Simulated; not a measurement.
# F6KYCs2, PBE with spin-orbit coupling: a self-consistent calculation at fixed positions

Program: an electronic-structure code (development build), plane waves with its own PAW datasets. The cell matches entry 1539460 of the Crystallography Open Database, at 0.993 times its volume per atom.

## Input

Lengths are in Å, energies in eV and positions fractional. Keys for the starting density, mixing and convergence are left out.

```yaml
crystal:
  lattice:
    - [0.0, 4.711623, 4.711623]
    - [4.711623, 0.0, 4.711623]
    - [4.711623, 4.711623, 0.0]
  atoms:
    - { symbol: F, position: [0.775, 0.225, 0.225] }
    - { symbol: F, position: [0.225, 0.775, 0.225] }
    - { symbol: F, position: [0.225, 0.775, 0.775] }
    - { symbol: F, position: [0.775, 0.225, 0.775] }
    - { symbol: F, position: [0.225, 0.225, 0.775] }
    - { symbol: F, position: [0.775, 0.775, 0.225] }
    - { symbol: K, position: [0.5, 0.5, 0.5] }
    - { symbol: "Y", position: [0.0, 0.0, 0.0] }
    - { symbol: Cs, position: [0.25, 0.25, 0.25] }
    - { symbol: Cs, position: [0.75, 0.75, 0.75] }
kpoints:
  mp_grid: { grid: [4, 4, 4], shift: [0.0, 0.0, 0.0] }
magnetization:
  noncollinear: true
  spin_orbit: true
scf:
  occupations: { method: fermi_dirac }
hamiltonian:
  pseudopotentials: { kind: paw_fr }
  xc: pbe
basis:
  ecutwfc: 420
```

## Result

- Free energy: -21604.0382 eV per cell, -2160.4038 eV per atom (its zero depends on the PAW datasets)
- Energy extrapolated to zero smearing: -21604.0382 eV per cell
- Valence electrons: 80
- k-points at the start of the run: 8
- Spin: spinor wavefunctions, with every site's spin moment under 0.01 μB

Electrons near each atom are the smooth valence density's integral over a sphere (radii in Å: F 0.96, K 1.40, Y 1.40, Cs 1.40). The spheres may overlap, only waves up to 11 Å⁻¹ are summed, and the values aren't ionic charges.

| Atom | Electrons |
|---|---|
| F 1 | 6.72 |
| F 2 | 6.72 |
| F 3 | 6.72 |
| F 4 | 6.72 |
| F 5 | 6.72 |
| F 6 | 6.72 |
| K 7 | 7.89 |
| Y 8 | 9.31 |
| Cs 9 | 6.69 |
| Cs 10 | 6.69 |

Long-wave Fourier components of the smooth valence density, as its integral over the cell times exp(-iG·r), in electrons:

| h k l | d, Å | Re | Im |
|---|---|---|---|
| 0 0 1 | 5.441 | 7.25 | 0.00 |
| 0 1 0 | 5.441 | 7.25 | 0.00 |
| 1 0 0 | 5.441 | 7.25 | 0.00 |
| 1 1 1 | 5.441 | 7.25 | 0.00 |
| 0 1 1 | 4.712 | 17.1 | 0.00 |
| 1 0 1 | 4.712 | 17.1 | 0.00 |
| 1 1 0 | 4.712 | 17.1 | 0.00 |
| 0 1 -1 | 3.332 | 8.15 | 0.00 |
| 1 0 -1 | 3.332 | 8.15 | 0.00 |
| 1 1 2 | 3.332 | 8.15 | 0.00 |
| 1 2 1 | 3.332 | 8.15 | 0.00 |
| 1 -1 0 | 3.332 | 8.15 | 0.00 |
| 2 1 1 | 3.332 | 8.15 | 0.00 |
| 0 1 2 | 2.841 | -1.36 | 0.00 |

This state isn't known to be the ground state.
